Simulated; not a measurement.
# Ba2Zn2S2O2, r2SCAN: a self-consistent calculation at fixed positions

Program: an electronic-structure code (development build), plane waves with its own PAW datasets. The cell matches entry 4310117 of the Crystallography Open Database, at 1.026 times its volume per atom.

## Input

Lengths are in Å, energies in eV and positions fractional. Keys for the starting density, mixing and convergence are left out.

```yaml
crystal:
  lattice:
    - [3.995686, 0.0, 0.0]
    - [1.997843, -6.481859, 0.0]
    - [0.0, 0.0, -6.169669]
  atoms:
    - { symbol: Ba, position: [0.39205, 0.2159, 0.75] }
    - { symbol: Ba, position: [0.60795, 0.7841, 0.25] }
    - { symbol: Zn, position: [0.09778, 0.80444, 0.75] }
    - { symbol: Zn, position: [0.90222, 0.19556, 0.25] }
    - { symbol: S, position: [0.69394, 0.61212, 0.75] }
    - { symbol: S, position: [0.30606, 0.38788, 0.25] }
    - { symbol: O, position: [0.0, 0.0, 0.0] }
    - { symbol: O, position: [0.0, 0.0, 0.5] }
kpoints:
  mp_grid: { grid: [5, 3, 3], shift: [0.0, 0.0, 0.0] }
magnetization:
  spin_polarized: false
scf:
  occupations: { method: fermi_dirac }
  lower_state_search: "off"
hamiltonian:
  pseudopotentials: { kind: paw }
  xc: r2scan
basis:
  ecutwfc: 500
```

## Result

- Free energy: -21540.2520 eV per cell, -2692.5315 eV per atom (its zero depends on the PAW datasets)
- Energy extrapolated to zero smearing: -21540.2520 eV per cell
- Valence electrons: 68
- k-points at the start of the run: 16
- Spin: not polarised

Electrons near each atom are the smooth valence density's integral over a sphere (radii in Å: Ba 1.40, Zn 1.40, S 1.32, O 0.95). The spheres may overlap, only waves up to 11 Å⁻¹ are summed, and the values aren't ionic charges.

| Atom | Electrons |
|---|---|
| Ba 1 | 7.37 |
| Ba 2 | 7.37 |
| Zn 3 | 11.57 |
| Zn 4 | 11.57 |
| S 5 | 5.42 |
| S 6 | 5.42 |
| O 7 | 5.67 |
| O 8 | 5.67 |

Long-wave Fourier components of the smooth valence density, as its integral over the cell times exp(-iG·r), in electrons:

| h k l | d, Å | Re | Im |
|---|---|---|---|
| 0 1 0 | 6.482 | 14.2 | 0.00 |
| 0 1 1 | 4.469 | -12.9 | 0.00 |
| 0 1 -1 | 4.469 | 12.9 | 0.00 |
| 1 0 0 | 3.818 | 15.4 | 0.00 |
| 1 1 0 | 3.818 | 15.4 | 0.00 |
| 1 0 1 | 3.247 | 9.24 | 0.00 |
| 1 0 -1 | 3.247 | -9.24 | 0.00 |
| 1 1 1 | 3.247 | -9.24 | 0.00 |
| 1 1 -1 | 3.247 | 9.24 | 0.00 |
| 0 2 0 | 3.241 | -10.1 | 0.00 |
| 0 0 2 | 3.085 | -20.4 | 0.00 |
| 1 2 0 | 2.934 | 12.0 | 0.00 |
| 1 -1 0 | 2.934 | 12.0 | 0.00 |
| 0 2 1 | 2.869 | -2.80 | 0.00 |

This state isn't known to be the ground state.
